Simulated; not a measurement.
# Sr2MoFeO6, a composed functional: a self-consistent calculation at fixed positions

Program: an electronic-structure code (development build), plane waves with its own PAW datasets. The cell matches entry 1526639 of the Crystallography Open Database, at 0.995 times its volume per atom.

## Input

Lengths are in Å, energies in eV and positions fractional. Keys for the starting density, mixing and convergence are left out.

```yaml
crystal:
  lattice:
    - [0.0, 5.563155, 0.0]
    - [5.563155, 0.0, 0.0]
    - [2.781577, 2.781577, -3.946936]
  atoms:
    - { symbol: Sr, position: [0.75, 0.25, 0.5] }
    - { symbol: Sr, position: [0.25, 0.75, 0.5] }
    - { symbol: Mo, position: [0.5, 0.5, 0.0] }
    - { symbol: Fe, position: [0.0, 0.0, 0.0] }
    - { symbol: O, position: [0.235, 0.235, 0.53] }
    - { symbol: O, position: [0.765, 0.765, 0.47] }
    - { symbol: O, position: [0.248, 0.248, 0.0] }
    - { symbol: O, position: [0.248, 0.752, 0.0] }
    - { symbol: O, position: [0.752, 0.752, 0.0] }
    - { symbol: O, position: [0.752, 0.248, 0.0] }
kpoints:
  mp_grid: { grid: [4, 4, 5], shift: [0.5, 0.5, 0.5] }
magnetization:
  spin_polarized: false
scf:
  occupations: { method: gaussian, width: 0.2398 }
  lower_state_search: "off"
hamiltonian:
  pseudopotentials: { kind: paw }
  xc: { exchange: slater, correlation: pbe }
basis:
  ecutwfc: 420
```

## Result

- Free energy: -19283.8123 eV per cell, -1928.3812 eV per atom (its zero depends on the PAW datasets)
- Energy extrapolated to zero smearing: -19283.7676 eV per cell
- Valence electrons: 86
- k-points at the start of the run: 26
- Spin: not polarised

Electrons near each atom are the smooth valence density's integral over a sphere (radii in Å: Sr 1.40, Mo 1.40, Fe 1.40, O 0.95). The spheres may overlap, only waves up to 11 Å⁻¹ are summed, and the values aren't ionic charges.

| Atom | Electrons |
|---|---|
| Sr 1 | 8.03 |
| Sr 2 | 8.03 |
| Mo 3 | 13.14 |
| Fe 4 | 16.97 |
| O 5 | 5.61 |
| O 6 | 5.61 |
| O 7 | 5.62 |
| O 8 | 5.62 |
| O 9 | 5.62 |
| O 10 | 5.62 |

Long-wave Fourier components of the smooth valence density, as its integral over the cell times exp(-iG·r), in electrons:

| h k l | d, Å | Re | Im |
|---|---|---|---|
| 0 1 1 | 4.547 | 4.44 | 0.00 |
| 1 0 1 | 4.547 | 4.44 | 0.00 |
| 0 1 0 | 4.547 | 4.44 | 0.00 |
| 1 0 0 | 4.547 | 4.44 | 0.00 |
| 0 0 1 | 3.947 | 20.4 | 0.00 |
| 1 1 1 | 3.934 | 20.3 | 0.00 |
| 1 -1 0 | 3.934 | 20.3 | 0.00 |
| 1 1 2 | 2.786 | 17.8 | 0.00 |
| 1 1 0 | 2.786 | 17.8 | 0.00 |
| 1 -1 1 | 2.786 | 17.8 | 0.00 |
| 1 -1 -1 | 2.786 | 17.8 | 0.00 |
| 0 2 1 | 2.782 | 17.7 | 0.00 |
| 2 0 1 | 2.782 | 17.7 | 0.00 |
| 1 0 2 | 2.379 | 2.16 | 0.00 |

This state isn't known to be the ground state.
